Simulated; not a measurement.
# CrP6K3, r2SCAN: a self-consistent calculation at fixed positions

Program: an electronic-structure code (development build), plane waves with its own PAW datasets. The cell is a known structure type with other elements put in, then strained and with its atoms displaced. It was generated, and needn't be a real material.

## Input

Lengths are in Å, energies in eV and positions fractional. Keys for the starting density, mixing and convergence are left out.

```yaml
crystal:
  lattice:
    - [-0.066758, 4.567438, 4.54459]
    - [4.562935, -0.004485, 4.482317]
    - [4.615229, 4.557459, -0.056779]
  atoms:
    - { symbol: Cr, position: [0.991004, 0.987914, 0.000817] }
    - { symbol: P, position: [0.773295, 0.230048, 0.2157] }
    - { symbol: P, position: [0.229761, 0.765188, 0.237763] }
    - { symbol: P, position: [0.230607, 0.764706, 0.781251] }
    - { symbol: P, position: [0.763384, 0.235342, 0.769434] }
    - { symbol: P, position: [0.230737, 0.232152, 0.786523] }
    - { symbol: P, position: [0.768688, 0.770434, 0.223151] }
    - { symbol: K, position: [0.247559, 0.235212, 0.265945] }
    - { symbol: K, position: [0.754739, 0.75218, 0.746476] }
    - { symbol: K, position: [0.497552, 0.503785, 0.495704] }
kpoints:
  mp_grid: { grid: [4, 4, 4], shift: [0.5, 0.0, 0.5] }
magnetization:
  spin_polarized: false
scf:
  occupations: { method: fermi_dirac }
  lower_state_search: "off"
hamiltonian:
  pseudopotentials: { kind: paw }
  xc: r2scan
basis:
  ecutwfc: 500
```

## Result

- Free energy: -12557.2375 eV per cell, -1255.7238 eV per atom (its zero depends on the PAW datasets)
- Energy extrapolated to zero smearing: -12557.1348 eV per cell
- Valence electrons: 71
- k-points at the start of the run: 32
- Spin: not polarised

Electrons near each atom are the smooth valence density's integral over a sphere (radii in Å: Cr 1.40, P 1.39, K 1.40). The spheres may overlap, only waves up to 11 Å⁻¹ are summed, and the values aren't ionic charges.

| Atom | Electrons |
|---|---|
| Cr 1 | 15.30 |
| P 2 | 4.48 |
| P 3 | 4.45 |
| P 4 | 4.58 |
| P 5 | 4.52 |
| P 6 | 4.39 |
| P 7 | 4.71 |
| K 8 | 7.93 |
| K 9 | 7.93 |
| K 10 | 8.64 |

Long-wave Fourier components of the smooth valence density, as its integral over the cell times exp(-iG·r), in electrons:

| h k l | d, Å | Re | Im |
|---|---|---|---|
| 1 0 0 | 5.337 | 7.75 | 0.56 |
| 0 0 1 | 5.322 | 7.60 | -0.26 |
| 0 1 0 | 5.241 | 7.87 | 1.14 |
| 1 1 1 | 5.235 | 6.89 | 1.41 |
| 0 1 1 | 4.621 | 11.8 | 0.28 |
| 1 0 1 | 4.565 | 11.5 | 1.32 |
| 1 1 0 | 4.541 | 11.5 | 1.25 |
| 1 0 -1 | 3.282 | 22.6 | 1.06 |
| 1 -1 0 | 3.253 | 22.3 | -0.43 |
| 1 1 2 | 3.243 | 22.3 | 0.74 |
| 2 1 1 | 3.221 | 22.0 | 1.96 |
| 0 1 -1 | 3.217 | 22.1 | 1.24 |
| 1 2 1 | 3.198 | 21.9 | 2.40 |
| 1 -1 -1 | 2.802 | 3.62 | -0.08 |

This state isn't known to be the ground state.
